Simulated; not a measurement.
# O7Be4Te, a composed functional: a self-consistent calculation at fixed positions

Program: an electronic-structure code (development build), plane waves with its own PAW datasets. The cell is a slab in vacuum. It was generated, and needn't be a real material.

## Input

Lengths are in Å, energies in eV and positions fractional. Keys for the starting density, mixing and convergence are left out.

```yaml
crystal:
  lattice:
    - [5.327566, 0.0, 0.0]
    - [2.703196, -4.607299, 0.0]
    - [0.0, 0.0, 20.19429011]
  atoms:
    - { symbol: O, position: [0.018182, 0.027949, 0.576726] }
    - { symbol: O, position: [0.54912, 0.468082, 0.57725444] }
    - { symbol: O, position: [0.055518, 0.513773, 0.57908894] }
    - { symbol: O, position: [0.842695, 0.869058, 0.45503971] }
    - { symbol: O, position: [0.331697, 0.915754, 0.45457622] }
    - { symbol: O, position: [0.501906, 0.02085, 0.56759897] }
    - { symbol: O, position: [0.845818, 0.380684, 0.46318543] }
    - { symbol: Be, position: [0.892451, 0.848386, 0.55386414] }
    - { symbol: Be, position: [0.706671, 0.697464, 0.43224516] }
    - { symbol: Be, position: [0.34515, 0.851259, 0.54138753] }
    - { symbol: Be, position: [0.824353, 0.354559, 0.54728426] }
    - { symbol: Te, position: [0.029569, 0.095241, 0.42091106] }
kpoints:
  mp_grid: { grid: [4, 4, 1], shift: [0.5, 0.5, 0.0] }
magnetization:
  spin_polarized: false
scf:
  occupations: { method: fermi_dirac, width: 0.0374 }
  lower_state_search: "off"
hamiltonian:
  pseudopotentials: { kind: paw }
  xc: { exchange: r2scan, correlation: pbe }
efield:
  axis: 3
  dipole_correction: true
basis:
  ecutwfc: 500
```

## Result

- Free energy: -11338.8766 eV per cell, -944.9064 eV per atom (its zero depends on the PAW datasets)
- Energy extrapolated to zero smearing: -11338.8592 eV per cell
- Valence electrons: 66
- k-points at the start of the run: 8
- Spin: not polarised

Electrons near each atom are the smooth valence density's integral over a sphere (radii in Å: O 0.95, Be 1.31, Te 1.40). The spheres may overlap, only waves up to 11 Å⁻¹ are summed, and the values aren't ionic charges.

| Atom | Electrons |
|---|---|
| O 1 | 5.87 |
| O 2 | 5.59 |
| O 3 | 5.45 |
| O 4 | 5.81 |
| O 5 | 6.25 |
| O 6 | 5.52 |
| O 7 | 6.25 |
| Be 8 | 3.98 |
| Be 9 | 3.81 |
| Be 10 | 3.55 |
| Be 11 | 4.72 |
| Te 12 | 16.66 |

Long-wave Fourier components of the smooth valence density, as the integral over the cell of the density times exp(-iG·r), in electrons:

| h k l | d, Å | Re | Im |
|---|---|---|---|
| 0 0 1 | 20.194 | -59.6 | -0.17 |
| 0 0 2 | 10.097 | 42.4 | 0.47 |
| 0 0 3 | 6.731 | -19.5 | -1.25 |
| 0 0 4 | 5.049 | -2.97 | 2.89 |
| 1 1 0 | 4.629 | 8.48 | -14.4 |
| 0 1 0 | 4.607 | 14.8 | -4.34 |
| 1 0 0 | 4.595 | 15.7 | 2.92 |
| 1 1 1 | 4.512 | -13.0 | 10.1 |
| 1 1 -1 | 4.512 | -1.51 | 16.1 |
| 0 1 1 | 4.492 | -14.4 | -2.69 |
| 0 1 -1 | 4.492 | -12.3 | 9.73 |
| 1 0 1 | 4.481 | -13.3 | -8.85 |
| 1 0 -1 | 4.481 | -14.2 | 2.81 |
| 1 1 2 | 4.208 | 14.0 | -4.49 |

This state isn't known to be the ground state.
